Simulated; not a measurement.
# Li2SnZn, PBE: a self-consistent calculation at fixed positions

Program: an electronic-structure code (development build), plane waves with its own PAW datasets. The cell is a known structure type with other elements put in, then strained and with its atoms displaced. It was generated, and needn't be a real material.

## Input

Lengths are in Å, energies in eV and positions fractional. Keys for the starting density, mixing and convergence are left out.

```yaml
crystal:
  lattice:
    - [0.11396, 3.326606, 3.430565]
    - [3.25246, 0.245859, 3.298666]
    - [3.288515, 3.230761, 0.209805]
  atoms:
    - { symbol: Li, position: [0.230494, 0.27518, 0.245305] }
    - { symbol: Li, position: [0.792899, 0.769085, 0.719262] }
    - { symbol: Sn, position: [0.501838, 0.489551, 0.512038] }
    - { symbol: Zn, position: [0.992799, 0.986529, 0.011333] }
kpoints:
  mp_grid: { grid: [5, 5, 5], shift: [0.5, 0.0, 0.5] }
magnetization:
  spin_polarized: false
scf:
  occupations: { method: fermi_dirac, width: 0.137 }
  lower_state_search: "off"
hamiltonian:
  pseudopotentials: { kind: paw }
  xc: pbe
basis:
  ecutwfc: 420
```

## Result

- Free energy: -9753.4875 eV per cell, -2438.3719 eV per atom (its zero depends on the PAW datasets)
- Energy extrapolated to zero smearing: -9753.4572 eV per cell
- Valence electrons: 32
- k-points at the start of the run: 63
- Spin: not polarised

Electrons near each atom are the smooth valence density's integral over a sphere (radii in Å: Li 1.40, Sn 1.40, Zn 1.40). The spheres may overlap, only waves up to 11 Å⁻¹ are summed, and the values aren't ionic charges.

| Atom | Electrons |
|---|---|
| Li 1 | 2.92 |
| Li 2 | 2.96 |
| Sn 3 | 12.32 |
| Zn 4 | 11.10 |

Long-wave Fourier components of the smooth valence density, as its integral over the cell times exp(-iG·r), in electrons:

| h k l | d, Å | Re | Im |
|---|---|---|---|
| 1 1 1 | 3.924 | -0.82 | 0.82 |
| 1 0 0 | 3.743 | 0.58 | 0.47 |
| 0 0 1 | 3.598 | -0.51 | 0.01 |
| 0 1 0 | 3.540 | -0.22 | 0.18 |
| 1 1 0 | 3.245 | 13.6 | 2.45 |
| 0 1 1 | 3.210 | 13.5 | 0.14 |
| 1 0 1 | 3.140 | 13.2 | -1.12 |
| 2 1 1 | 2.386 | 16.7 | 0.00 |
| 1 2 1 | 2.306 | 16.3 | 0.54 |
| 1 1 2 | 2.297 | 16.4 | -0.66 |
| 1 0 -1 | 2.259 | 15.9 | 0.65 |
| 1 -1 0 | 2.196 | 15.6 | -0.52 |
| 0 1 -1 | 2.146 | 15.2 | 1.10 |
| 2 2 1 | 2.030 | 1.80 | 0.78 |

This state isn't known to be the ground state.
